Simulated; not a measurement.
# TlPd, r2SCAN: a self-consistent calculation at fixed positions

Program: an electronic-structure code (development build), plane waves with its own PAW datasets. The cell is a known structure type with other elements put in, at an estimated volume. It was generated, and needn't be a real material.

## Input

Lengths are in Å, energies in eV and positions fractional. Keys for the starting density, mixing and convergence are left out.

```yaml
crystal:
  lattice:
    - [3.190685, 0.0, 0.0]
    - [0.0, 3.190685, 0.0]
    - [0.0, 0.0, 3.826588]
  atoms:
    - { symbol: Tl, position: [0.0, 0.0, 0.0] }
    - { symbol: Pd, position: [0.5, 0.5, 0.5] }
kpoints:
  mp_grid: { grid: [6, 6, 5], shift: [0.5, 0.5, 0.5] }
magnetization:
  spin_polarized: false
scf:
  occupations: { method: fermi_dirac, width: 0.0348 }
  lower_state_search: "off"
hamiltonian:
  pseudopotentials: { kind: paw }
  xc: r2scan
basis:
  ecutwfc: 500
```

## Result

- Free energy: -18444.5573 eV per cell, -9222.2786 eV per atom (its zero depends on the PAW datasets)
- Energy extrapolated to zero smearing: -18444.5543 eV per cell
- Valence electrons: 31
- k-points at the start of the run: 18
- Spin: not polarised

Electrons near each atom are the smooth valence density's integral over a sphere (radii in Å: Tl 1.40, Pd 1.40). The spheres may overlap, only waves up to 11 Å⁻¹ are summed, and the values aren't ionic charges.

| Atom | Electrons |
|---|---|
| Tl 1 | 11.35 |
| Pd 2 | 17.22 |

Long-wave Fourier components of the smooth valence density, as its integral over the cell times exp(-iG·r), in electrons:

| h k l | d, Å | Re | Im |
|---|---|---|---|
| 0 0 1 | 3.827 | -5.11 | 0.00 |
| 0 1 0 | 3.191 | -4.88 | 0.00 |
| 1 0 0 | 3.191 | -4.88 | 0.00 |
| 0 1 1 | 2.451 | 15.0 | 0.00 |
| 0 1 -1 | 2.451 | 15.0 | 0.00 |
| 1 0 1 | 2.451 | 15.0 | 0.00 |
| 1 0 -1 | 2.451 | 15.0 | 0.00 |
| 1 1 0 | 2.256 | 13.5 | 0.00 |
| 1 -1 0 | 2.256 | 13.5 | 0.00 |
| 1 1 1 | 1.944 | -3.51 | 0.00 |
| 1 1 -1 | 1.944 | -3.51 | 0.00 |
| 1 -1 1 | 1.944 | -3.51 | 0.00 |
| 1 -1 -1 | 1.944 | -3.51 | 0.00 |
| 0 0 2 | 1.913 | 10.4 | 0.00 |

This state isn't known to be the ground state.
